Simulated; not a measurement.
# ZrGaO3, B3LYP: a self-consistent calculation at fixed positions

Program: an electronic-structure code (development build), plane waves with its own PAW datasets. The cell is a known structure type with other elements put in, at an estimated volume, with no exact symmetry. It was generated, and needn't be a real material.

## Input

Lengths are in Å, energies in eV and positions fractional. Keys for the starting density, mixing and convergence are left out.

```yaml
crystal:
  lattice:
    - [3.96032452, 0.01303189, 0.01110153]
    - [0.01303189, 3.76110043, 0.05144281]
    - [0.01110153, 0.05144281, 3.98824433]
  atoms:
    - { symbol: Zr, position: [0.9932, 0.998218, 0.999042] }
    - { symbol: Ga, position: [0.49508, 0.497848, 0.481582] }
    - { symbol: O, position: [0.501915, 0.502032, 0.98895] }
    - { symbol: O, position: [0.991167, 0.50218, 0.503324] }
    - { symbol: O, position: [0.515291, 0.002596, 0.500776] }
kpoints:
  mp_grid: { grid: [3, 3, 3], shift: [0, 0, 0] }
magnetization:
  spin_polarized: false
scf:
  occupations: { method: fermi_dirac }
hamiltonian:
  pseudopotentials: { kind: paw }
  xc: b3lyp
basis:
  ecutwfc: 420
```

## Result

The hybrid ran on the mesh above. Its free energy and density were then corrected to a 5×5×5 mesh, by adding the change that a BLYP run showed between the two meshes.

- Free energy: -9696.2553 eV per cell, -1939.2511 eV per atom (its zero depends on the PAW datasets)
- Valence electrons: 43
- k-points at the start of the run: 14
- Spin: not polarised

Electrons near each atom are the smooth valence density's integral over a sphere (radii in Å: Zr 1.40, Ga 1.40, O 0.95). The spheres may overlap, only waves up to 11 Å⁻¹ are summed, and the values aren't ionic charges.

| Atom | Electrons |
|---|---|
| Zr 1 | 9.42 |
| Ga 2 | 13.20 |
| O 3 | 5.71 |
| O 4 | 5.72 |
| O 5 | 5.76 |

Long-wave Fourier components of the smooth valence density, as its integral over the cell times exp(-iG·r), in electrons:

| h k l | d, Å | Re | Im |
|---|---|---|---|
| 0 0 1 | 3.987 | -7.81 | -0.64 |
| 1 0 0 | 3.960 | -7.86 | 0.87 |
| 0 1 0 | 3.760 | -7.94 | 0.00 |
| 1 0 1 | 2.817 | 9.64 | 0.71 |
| 1 0 -1 | 2.802 | 9.70 | -0.91 |
| 0 1 1 | 2.772 | 9.46 | 0.91 |
| 1 1 0 | 2.736 | 9.42 | 0.88 |
| 1 -1 0 | 2.718 | 9.38 | 0.37 |
| 0 1 -1 | 2.700 | 9.29 | -0.42 |
| 1 1 1 | 2.281 | 7.14 | -1.18 |
| 1 -1 -1 | 2.262 | 6.97 | 0.67 |
| 1 1 -1 | 2.232 | 6.75 | 0.24 |
| 1 -1 1 | 2.230 | 6.79 | -0.75 |
| 0 0 2 | 1.994 | 19.2 | 1.92 |

This state isn't known to be the ground state.
